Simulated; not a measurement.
# Se2Ge2ClHf, r2SCAN with spin-orbit coupling: a self-consistent calculation at fixed positions

Program: an electronic-structure code (development build), plane waves with its own PAW datasets. The cell is a crystal's, with a point defect. It was generated, and needn't be a real material.

## Input

Lengths are in Å, energies in eV and positions fractional. Keys for the starting density, mixing and convergence are left out.

```yaml
crystal:
  lattice:
    - [3.816376, -0.066764, 0.034511]
    - [-0.066764, 3.785971, 0.049699]
    - [0.076692, 0.110443, 8.367869]
  atoms:
    - { symbol: Se, position: [0.004609, 0.494538, 0.623692] }
    - { symbol: Se, position: [0.501102, 0.993436, 0.368826] }
    - { symbol: Ge, position: [0.009882, 0.001931, 0.002408] }
    - { symbol: Ge, position: [0.493627, 0.491062, 0.997503] }
    - { symbol: Cl, position: [0.995332, 0.515023, 0.263314] }
    - { symbol: Hf, position: [0.476518, 0.002095, 0.734102] }
kpoints:
  mp_grid: { grid: [5, 5, 2], shift: [0.5, 0.5, 0.5] }
magnetization:
  noncollinear: true
  spin_orbit: true
scf:
  occupations: { method: fermi_dirac }
hamiltonian:
  pseudopotentials: { kind: paw_fr }
  xc: r2scan
basis:
  ecutwfc: 500
```

## Result

- Free energy: -36340.6772 eV per cell, -6056.7795 eV per atom (its zero depends on the PAW datasets)
- Energy extrapolated to zero smearing: -36340.6203 eV per cell
- Valence electrons: 93
- k-points at the start of the run: 25
- Spin: spinor wavefunctions, with every site's spin moment under 0.01 μB

Electrons near each atom are the smooth valence density's integral over a sphere (radii in Å: Se 1.40, Ge 1.40, Cl 1.28, Hf 1.40). The spheres may overlap, only waves up to 11 Å⁻¹ are summed, and the values aren't ionic charges.

| Atom | Electrons |
|---|---|
| Se 1 | 15.07 |
| Se 2 | 14.77 |
| Ge 3 | 12.93 |
| Ge 4 | 12.94 |
| Cl 5 | 6.11 |
| Hf 6 | 23.78 |

Long-wave Fourier components of the smooth valence density, as its integral over the cell times exp(-iG·r), in electrons:

| h k l | d, Å | Re | Im |
|---|---|---|---|
| 0 0 1 | 8.365 | 2.35 | 17.4 |
| 0 0 2 | 4.182 | -3.21 | -3.18 |
| 1 0 0 | 3.814 | -15.1 | -4.19 |
| 0 1 0 | 3.783 | 15.2 | -0.52 |
| 1 0 1 | 3.495 | 4.29 | -6.63 |
| 0 1 1 | 3.482 | 0.19 | 4.78 |
| 1 0 -1 | 3.446 | -2.13 | 5.32 |
| 0 1 -1 | 3.413 | -2.35 | -6.20 |
| 1 0 2 | 2.845 | 13.1 | -16.4 |
| 0 1 2 | 2.844 | -15.0 | 15.8 |
| 1 0 -2 | 2.792 | 14.7 | 18.9 |
| 0 0 3 | 2.788 | 39.2 | -11.6 |
| 0 1 -2 | 2.769 | -13.0 | -17.0 |
| 1 -1 0 | 2.735 | -21.1 | -2.46 |

This state isn't known to be the ground state.
